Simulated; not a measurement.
# Cs2Cl6Hg2, PBE: a self-consistent calculation at fixed positions

Program: an electronic-structure code (development build), plane waves with its own PAW datasets. The cell is a known structure type with other elements put in, at an estimated volume. It was generated, and needn't be a real material.

## Input

Lengths are in Å, energies in eV and positions fractional. Keys for the starting density, mixing and convergence are left out.

```yaml
crystal:
  lattice:
    - [7.703956, 0.0, 0.0]
    - [-3.851978, 6.671826, 0.0]
    - [0.0, 0.0, 6.59163]
  atoms:
    - { symbol: Cs, position: [0.6667, 0.3333, 0.25] }
    - { symbol: Cs, position: [0.3334, 0.6667, 0.75] }
    - { symbol: Cl, position: [0.1667, 0.8333, 0.25] }
    - { symbol: Cl, position: [0.3334, 0.1667, 0.75] }
    - { symbol: Cl, position: [0.1667, 0.3334, 0.25] }
    - { symbol: Cl, position: [0.8333, 0.1667, 0.75] }
    - { symbol: Cl, position: [0.6666, 0.8333, 0.25] }
    - { symbol: Cl, position: [0.8333, 0.6666, 0.75] }
    - { symbol: Hg, position: [0.0, 0.0, 0.0] }
    - { symbol: Hg, position: [0.0, 0.0, 0.5] }
kpoints:
  mp_grid: { grid: [3, 3, 3], shift: [0.0, 0.0, 0.0] }
magnetization:
  spin_polarized: false
scf:
  occupations: { method: fermi_dirac }
  lower_state_search: "off"
hamiltonian:
  pseudopotentials: { kind: paw }
  xc: pbe
basis:
  ecutwfc: 420
```

## Result

- Free energy: -45457.1080 eV per cell, -4545.7108 eV per atom (its zero depends on the PAW datasets)
- Energy extrapolated to zero smearing: -45457.1080 eV per cell
- Valence electrons: 100
- k-points at the start of the run: 8
- Spin: not polarised

Electrons near each atom are the smooth valence density's integral over a sphere (radii in Å: Cs 1.40, Cl 1.28, Hg 1.40). The spheres may overlap, only waves up to 11 Å⁻¹ are summed, and the values aren't ionic charges.

| Atom | Electrons |
|---|---|
| Cs 1 | 6.67 |
| Cs 2 | 6.67 |
| Cl 3 | 6.14 |
| Cl 4 | 6.14 |
| Cl 5 | 6.15 |
| Cl 6 | 6.14 |
| Cl 7 | 6.14 |
| Cl 8 | 6.15 |
| Hg 9 | 18.35 |
| Hg 10 | 18.35 |

Long-wave Fourier components of the smooth valence density, as its integral over the cell times exp(-iG·r), in electrons:

| h k l | d, Å | Re | Im |
|---|---|---|---|
| 0 1 0 | 6.672 | 35.0 | 0.00 |
| 1 0 0 | 6.672 | 35.0 | 0.00 |
| 1 -1 0 | 6.672 | 35.0 | 0.00 |
| 0 1 1 | 4.689 | -0.17 | 0.00 |
| 0 1 -1 | 4.689 | 0.17 | 0.00 |
| 1 0 1 | 4.689 | 0.17 | 0.00 |
| 1 0 -1 | 4.689 | -0.17 | 0.00 |
| 1 -1 1 | 4.689 | -0.17 | 0.00 |
| 1 -1 -1 | 4.689 | 0.17 | 0.00 |
| 1 1 0 | 3.852 | 28.9 | 0.00 |
| 1 -2 0 | 3.852 | 28.9 | 0.00 |
| 2 -1 0 | 3.852 | 28.9 | -0.01 |
| 0 2 0 | 3.336 | 11.3 | 0.00 |
| 2 0 0 | 3.336 | 11.3 | 0.00 |

This state isn't known to be the ground state.
